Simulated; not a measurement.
# FeO, PBE: a self-consistent calculation at fixed positions

Program: an electronic-structure code (development build), plane waves with its own PAW datasets. The cell is a known structure type with other elements put in, at an estimated volume. It was generated, and needn't be a real material.

## Input

Lengths are in Å, energies in eV and positions fractional. Keys for the starting density, mixing and convergence are left out.

```yaml
crystal:
  lattice:
    - [0.0, 2.18332006, 2.18332006]
    - [2.18332006, 0.0, 2.18332006]
    - [2.18332006, 2.18332006, 0.0]
  atoms:
    - { symbol: Fe, position: [0.0, 0.0, 0.0], spin: 4.0 }
    - { symbol: O, position: [0.5, 0.5, 0.5] }
kpoints:
  mp_grid: { grid: [7, 7, 7], shift: [0.0, 0.0, 0.0] }
magnetization:
  spin_polarized: true
scf:
  occupations: { method: fermi_dirac }
hamiltonian:
  pseudopotentials: { kind: paw }
  xc: pbe
basis:
  ecutwfc: 420
```

## Result

- Free energy: -5047.1240 eV per cell, -2523.5620 eV per atom (its zero depends on the PAW datasets)
- Energy extrapolated to zero smearing: -5047.1004 eV per cell
- Valence electrons: 22
- k-points at the start of the run: 20
- Spin: collinear
- Total spin moment of the cell: about 4.0 μB

Electrons near each atom are the smooth valence density's integral over a sphere (radii in Å: Fe 1.40, O 0.95). The spheres may overlap, only waves up to 11 Å⁻¹ are summed, and the values aren't ionic charges. The spin moments are the program's own, from other spheres that don't overlap.

| Atom | Electrons | Spin moment, μB |
|---|---|---|
| Fe 1 | 15.33 | 3.47 |
| O 2 | 5.68 | 0.31 |

Long-wave Fourier components of the smooth valence density, as its integral over the cell times exp(-iG·r), in electrons:

| h k l | d, Å | Re | Im |
|---|---|---|---|
| 0 0 1 | 2.521 | 6.27 | 0.00 |
| 0 1 0 | 2.521 | 6.27 | 0.00 |
| 1 0 0 | 2.521 | 6.27 | 0.00 |
| 1 1 1 | 2.521 | 6.27 | 0.00 |
| 0 1 1 | 2.183 | 12.5 | 0.00 |
| 1 0 1 | 2.183 | 12.5 | 0.00 |
| 1 1 0 | 2.183 | 12.5 | 0.00 |
| 0 1 -1 | 1.544 | 8.17 | 0.00 |
| 1 0 -1 | 1.544 | 8.17 | 0.00 |
| 1 1 2 | 1.544 | 8.17 | 0.00 |
| 1 2 1 | 1.544 | 8.17 | 0.00 |
| 1 -1 0 | 1.544 | 8.17 | 0.00 |
| 2 1 1 | 1.544 | 8.17 | 0.00 |
| 0 1 2 | 1.317 | 3.58 | 0.00 |

This state isn't known to be the ground state.
